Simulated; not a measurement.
# CsZn4As3Bi2Se2Te, r2SCAN: a self-consistent calculation at fixed positions

Program: an electronic-structure code (development build), plane waves with its own PAW datasets. The cell is a stack of two films. It was generated, and needn't be a real material.

## Input

Lengths are in Å, energies in eV and positions fractional. Keys for the starting density, mixing and convergence are left out.

```yaml
crystal:
  lattice:
    - [4.299358, -0.149663, 0.007734]
    - [0.368329, -10.079526, 0.057788]
    - [0.014729, -0.044717, 8.010138]
  atoms:
    - { symbol: Cs, position: [0.063396, 0.815099, 0.149517] }
    - { symbol: Zn, position: [0.027, 0.491774, 0.376675] }
    - { symbol: Zn, position: [0.561153, 0.455621, 0.154244] }
    - { symbol: Zn, position: [0.137643, 0.147926, 0.394311] }
    - { symbol: Zn, position: [0.549921, 0.177395, 0.116906] }
    - { symbol: As, position: [0.61541, 0.594057, 0.395045] }
    - { symbol: As, position: [0.540203, 0.012663, 0.393708] }
    - { symbol: As, position: [0.07157, 0.320013, 0.121846] }
    - { symbol: Bi, position: [0.21702, 0.389576, 0.815934] }
    - { symbol: Bi, position: [0.318881, 0.94942, 0.671712] }
    - { symbol: Se, position: [0.800881, 0.757543, 0.594219] }
    - { symbol: Se, position: [0.750922, 0.57322, 0.941861] }
    - { symbol: Te, position: [0.717024, 0.169364, 0.745749] }
kpoints:
  mp_grid: { grid: [4, 2, 3], shift: [0.0, 0.5, 0.5] }
magnetization:
  spin_polarized: false
scf:
  occupations: { method: gaussian, width: 0.2452 }
  lower_state_search: "off"
hamiltonian:
  pseudopotentials: { kind: paw }
  xc: r2scan
basis:
  ecutwfc: 500
```

## Result

- Free energy: -76352.9607 eV per cell, -5873.3047 eV per atom (its zero depends on the PAW datasets)
- Energy extrapolated to zero smearing: -76352.8810 eV per cell
- Valence electrons: 180
- k-points at the start of the run: 12
- Spin: not polarised

Electrons near each atom are the smooth valence density's integral over a sphere (radii in Å: Cs 1.40, Zn 1.40, As 1.40, Bi 1.40, Se 1.40, Te 1.40). The spheres may overlap, only waves up to 11 Å⁻¹ are summed, and the values aren't ionic charges.

| Atom | Electrons |
|---|---|
| Cs 1 | 6.72 |
| Zn 2 | 11.63 |
| Zn 3 | 11.60 |
| Zn 4 | 11.34 |
| Zn 5 | 11.13 |
| As 6 | 14.50 |
| As 7 | 14.37 |
| As 8 | 14.27 |
| Bi 9 | 12.76 |
| Bi 10 | 12.84 |
| Se 11 | 14.95 |
| Se 12 | 15.12 |
| Te 13 | 14.12 |

Long-wave Fourier components of the smooth valence density, as its integral over the cell times exp(-iG·r), in electrons:

| h k l | d, Å | Re | Im |
|---|---|---|---|
| 0 1 0 | 10.060 | -14.4 | -17.7 |
| 0 0 1 | 8.010 | -9.61 | -12.2 |
| 0 1 1 | 6.301 | -35.1 | -9.30 |
| 0 1 -1 | 6.232 | -17.8 | -36.1 |
| 0 2 0 | 5.030 | 14.4 | -13.9 |
| 1 0 0 | 4.291 | -8.38 | 18.9 |
| 0 2 1 | 4.281 | -16.5 | 2.10 |
| 0 2 -1 | 4.239 | -3.71 | 25.3 |
| 1 1 0 | 4.053 | -35.5 | -14.6 |
| 0 0 2 | 4.005 | -5.03 | 2.36 |
| 1 -1 0 | 3.849 | 5.99 | -12.3 |
| 1 0 1 | 3.787 | -2.45 | 2.80 |
| 1 0 -1 | 3.778 | 6.74 | -2.98 |
| 0 1 2 | 3.735 | -9.80 | 3.23 |

This state isn't known to be the ground state.
